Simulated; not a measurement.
# Co3NC, r2SCAN: a self-consistent calculation at fixed positions

Program: an electronic-structure code (development build), plane waves with its own PAW datasets. The system is an isolated atom, molecule or cluster in a periodic box.

## Input

Lengths are in Å, energies in eV and positions fractional. Keys for the starting density, mixing and convergence are left out.

```yaml
crystal:
  lattice:
    - [11.088324, 0.0, 0.0]
    - [0.0, 11.088324, 0.0]
    - [0.0, 0.0, 11.088324]
  atoms:
    - { symbol: Co, position: [0.5, 0.333142683, 0.399053632], spin: 3 }
    - { symbol: "N", position: [0.5, 0.5, 0.5] }
    - { symbol: C, position: [0.500014452, 0.500025031, 0.610238503] }
    - { symbol: Co, position: [0.355482717, 0.583453689, 0.399053632], spin: 3 }
    - { symbol: Co, position: [0.644517283, 0.583453689, 0.399053632], spin: 3 }
kpoints:
  mp_grid: { grid: [1, 1, 1], shift: [0.0, 0.0, 0.0] }
magnetization:
  spin_polarized: true
scf:
  occupations: { method: fermi_dirac, width: 0.0157 }
hamiltonian:
  pseudopotentials: { kind: paw }
  xc: r2scan
basis:
  ecutwfc: 500
```

## Result

- Free energy: -16017.8066 eV per cell, -3203.5613 eV per atom (its zero depends on the PAW datasets)
- Energy extrapolated to zero smearing: -16017.8066 eV per cell
- Valence electrons: 60
- k-points at the start of the run: 1
- Spin: collinear
- Total spin moment of the cell: about 4.0 μB

Electrons near each atom are the smooth valence density's integral over a sphere (radii in Å: Co 1.39, N 1.02, C 1.06). The spheres may overlap, only waves up to 11 Å⁻¹ are summed, and the values aren't ionic charges. The spin moments are the program's own, from other spheres that don't overlap.

| Atom | Electrons | Spin moment, μB |
|---|---|---|
| Co 1 | 15.84 | -1.95 |
| N 2 | 5.34 | 0.03 |
| C 3 | 4.20 | 0.01 |
| Co 4 | 15.82 | 2.27 |
| Co 5 | 15.82 | 2.27 |

Long-wave Fourier components of the smooth valence density, as its integral over the cell times exp(-iG·r), in electrons:

| h k l | d, Å | Re | Im |
|---|---|---|---|
| 0 0 1 | 11.088 | -47.6 | -26.8 |
| 0 1 0 | 11.088 | -45.7 | 2.37 |
| 1 0 0 | 11.088 | -45.5 | 0.00 |
| 0 1 1 | 7.841 | 37.8 | 17.0 |
| 0 1 -1 | 7.841 | 35.0 | -20.7 |
| 1 0 1 | 7.841 | 36.3 | 18.7 |
| 1 0 -1 | 7.841 | 36.3 | -18.7 |
| 1 1 0 | 7.841 | 33.6 | 3.93 |
| 1 -1 0 | 7.841 | 33.6 | -3.94 |
| 1 1 1 | 6.402 | -24.7 | -15.3 |
| 1 1 -1 | 6.402 | -29.3 | 9.08 |
| 1 -1 1 | 6.402 | -29.3 | -9.07 |
| 1 -1 -1 | 6.402 | -24.7 | 15.3 |
| 0 0 2 | 5.544 | 18.4 | 40.4 |

This state isn't known to be the ground state.
